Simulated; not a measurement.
# ScMn4Al8, r2SCAN: a self-consistent calculation at fixed positions

Program: an electronic-structure code (development build), plane waves with its own PAW datasets. The cell is strained, with displaced atoms. It was generated, and needn't be a real material.

## Input

Lengths are in Å, energies in eV and positions fractional. Keys for the starting density, mixing and convergence are left out.

```yaml
crystal:
  lattice:
    - [-0.011, -0.005582, 5.030242]
    - [4.323184, -4.259878, 2.510427]
    - [4.34332, 4.269015, -2.529488]
  atoms:
    - { symbol: Sc, position: [0.039654, 0.998244, 0.040241] }
    - { symbol: Mn, position: [0.518595, 0.999867, 0.50117] }
    - { symbol: Mn, position: [0.504388, 0.524585, 0.975751] }
    - { symbol: Mn, position: [0.976982, 0.963341, 0.505517] }
    - { symbol: Mn, position: [0.91989, 0.537354, 0.983077] }
    - { symbol: Al, position: [0.492883, 0.820741, 0.749739] }
    - { symbol: Al, position: [0.292314, 0.183024, 0.788239] }
    - { symbol: Al, position: [0.536988, 0.270725, 0.208863] }
    - { symbol: Al, position: [0.676417, 0.751337, 0.200283] }
    - { symbol: Al, position: [0.953816, 0.332736, 0.319826] }
    - { symbol: Al, position: [0.344192, 0.664819, 0.353492] }
    - { symbol: Al, position: [0.025367, 0.67357, 0.661651] }
    - { symbol: Al, position: [0.625929, 0.357935, 0.599044] }
kpoints:
  mp_grid: { grid: [4, 3, 3], shift: [0.5, 0.0, 0.0] }
magnetization:
  spin_polarized: false
scf:
  occupations: { method: fermi_dirac }
  lower_state_search: "off"
hamiltonian:
  pseudopotentials: { kind: paw }
  xc: r2scan
basis:
  ecutwfc: 500
```

## Result

- Free energy: -22076.6671 eV per cell, -1698.2052 eV per atom (its zero depends on the PAW datasets)
- Energy extrapolated to zero smearing: -22076.5170 eV per cell
- Valence electrons: 95
- k-points at the start of the run: 18
- Spin: not polarised

Electrons near each atom are the smooth valence density's integral over a sphere (radii in Å: Sc 1.40, Mn 1.40, Al 1.40). The spheres may overlap, only waves up to 11 Å⁻¹ are summed, and the values aren't ionic charges.

| Atom | Electrons |
|---|---|
| Sc 1 | 9.50 |
| Mn 2 | 15.09 |
| Mn 3 | 15.32 |
| Mn 4 | 15.16 |
| Mn 5 | 15.06 |
| Al 6 | 2.96 |
| Al 7 | 2.38 |
| Al 8 | 2.67 |
| Al 9 | 2.85 |
| Al 10 | 2.49 |
| Al 11 | 2.52 |
| Al 12 | 2.55 |
| Al 13 | 2.36 |

Long-wave Fourier components of the smooth valence density, as its integral over the cell times exp(-iG·r), in electrons:

| h k l | d, Å | Re | Im |
|---|---|---|---|
| 0 0 1 | 6.083 | 5.60 | 1.31 |
| 0 1 0 | 6.070 | 6.72 | 8.78 |
| 1 0 -1 | 4.359 | 4.91 | 3.35 |
| 1 1 0 | 4.342 | 6.82 | -2.34 |
| 1 1 -1 | 4.336 | 6.68 | -10.9 |
| 0 1 1 | 4.333 | -40.6 | -1.32 |
| 1 0 0 | 4.328 | 3.37 | 7.87 |
| 0 1 -1 | 4.262 | -37.8 | 4.96 |
| 1 0 -2 | 3.073 | 5.57 | 11.4 |
| 1 -1 -1 | 3.066 | 8.19 | -7.09 |
| 1 1 1 | 3.058 | 5.77 | -13.0 |
| 1 2 0 | 3.058 | 4.34 | 8.88 |
| 1 1 -2 | 3.052 | 4.05 | 2.26 |
| 1 2 -1 | 3.043 | 10.0 | -2.48 |

This state isn't known to be the ground state.
